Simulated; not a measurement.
# Se2Ge6Cr2, r2SCAN with spin-orbit coupling: a self-consistent calculation at fixed positions

Program: an electronic-structure code (development build), plane waves with its own PAW datasets. The cell is a known structure type with other elements put in, at an estimated volume. It was generated, and needn't be a real material.

## Input

Lengths are in Å, energies in eV and positions fractional. Keys for the starting density, mixing and convergence are left out.

```yaml
crystal:
  lattice:
    - [5.974708, 0.0, 0.0]
    - [-2.987354, 5.174251, 0.0]
    - [0.0, 0.0, 5.550479]
  atoms:
    - { symbol: Se, position: [0.3333, 0.6667, 0.75] }
    - { symbol: Se, position: [0.6666, 0.3333, 0.25] }
    - { symbol: Ge, position: [0.19322, 0.3864, 0.25] }
    - { symbol: Ge, position: [0.80682, 0.19322, 0.75] }
    - { symbol: Ge, position: [0.6136, 0.80682, 0.25] }
    - { symbol: Ge, position: [0.80678, 0.6136, 0.75] }
    - { symbol: Ge, position: [0.19318, 0.80678, 0.25] }
    - { symbol: Ge, position: [0.3864, 0.19318, 0.75] }
    - { symbol: Cr, position: [0.0, 0.0, 0.0] }
    - { symbol: Cr, position: [0.0, 0.0, 0.5] }
kpoints:
  mp_grid: { grid: [4, 4, 3], shift: [0.0, 0.0, 0.0] }
magnetization:
  noncollinear: true
  spin_orbit: true
scf:
  occupations: { method: fermi_dirac }
hamiltonian:
  pseudopotentials: { kind: paw_fr }
  xc: r2scan
basis:
  ecutwfc: 500
```

## Result

- Free energy: -43507.3314 eV per cell, -4350.7331 eV per atom (its zero depends on the PAW datasets)
- Energy extrapolated to zero smearing: -43507.1471 eV per cell
- Valence electrons: 144
- k-points at the start of the run: 20
- Spin: spinor wavefunctions, with every site's spin moment under 0.01 μB

Electrons near each atom are the smooth valence density's integral over a sphere (radii in Å: Se 1.40, Ge 1.40, Cr 1.40). The spheres may overlap, only waves up to 11 Å⁻¹ are summed, and the values aren't ionic charges.

| Atom | Electrons |
|---|---|
| Se 1 | 14.90 |
| Se 2 | 14.90 |
| Ge 3 | 13.11 |
| Ge 4 | 13.11 |
| Ge 5 | 13.11 |
| Ge 6 | 13.11 |
| Ge 7 | 13.11 |
| Ge 8 | 13.11 |
| Cr 9 | 13.80 |
| Cr 10 | 13.80 |

Long-wave Fourier components of the smooth valence density, as its integral over the cell times exp(-iG·r), in electrons:

| h k l | d, Å | Re | Im |
|---|---|---|---|
| 0 1 0 | 5.174 | 9.02 | 0.00 |
| 1 0 0 | 5.174 | 9.01 | 0.00 |
| 1 -1 0 | 5.174 | 9.01 | 0.00 |
| 0 1 1 | 3.785 | 5.01 | 0.00 |
| 0 1 -1 | 3.785 | -5.01 | 0.00 |
| 1 0 1 | 3.785 | -5.02 | 0.01 |
| 1 0 -1 | 3.785 | 5.02 | -0.01 |
| 1 -1 1 | 3.785 | 5.02 | -0.01 |
| 1 -1 -1 | 3.785 | -5.02 | 0.01 |
| 1 1 0 | 2.987 | 25.9 | 0.01 |
| 1 -2 0 | 2.987 | 25.9 | 0.01 |
| 2 -1 0 | 2.987 | 25.9 | 0.01 |
| 0 0 2 | 2.775 | -58.0 | 0.00 |
| 0 2 0 | 2.587 | -17.1 | 0.00 |

A later search on this cell and these settings reached a lower state, so the state above isn't the ground state.
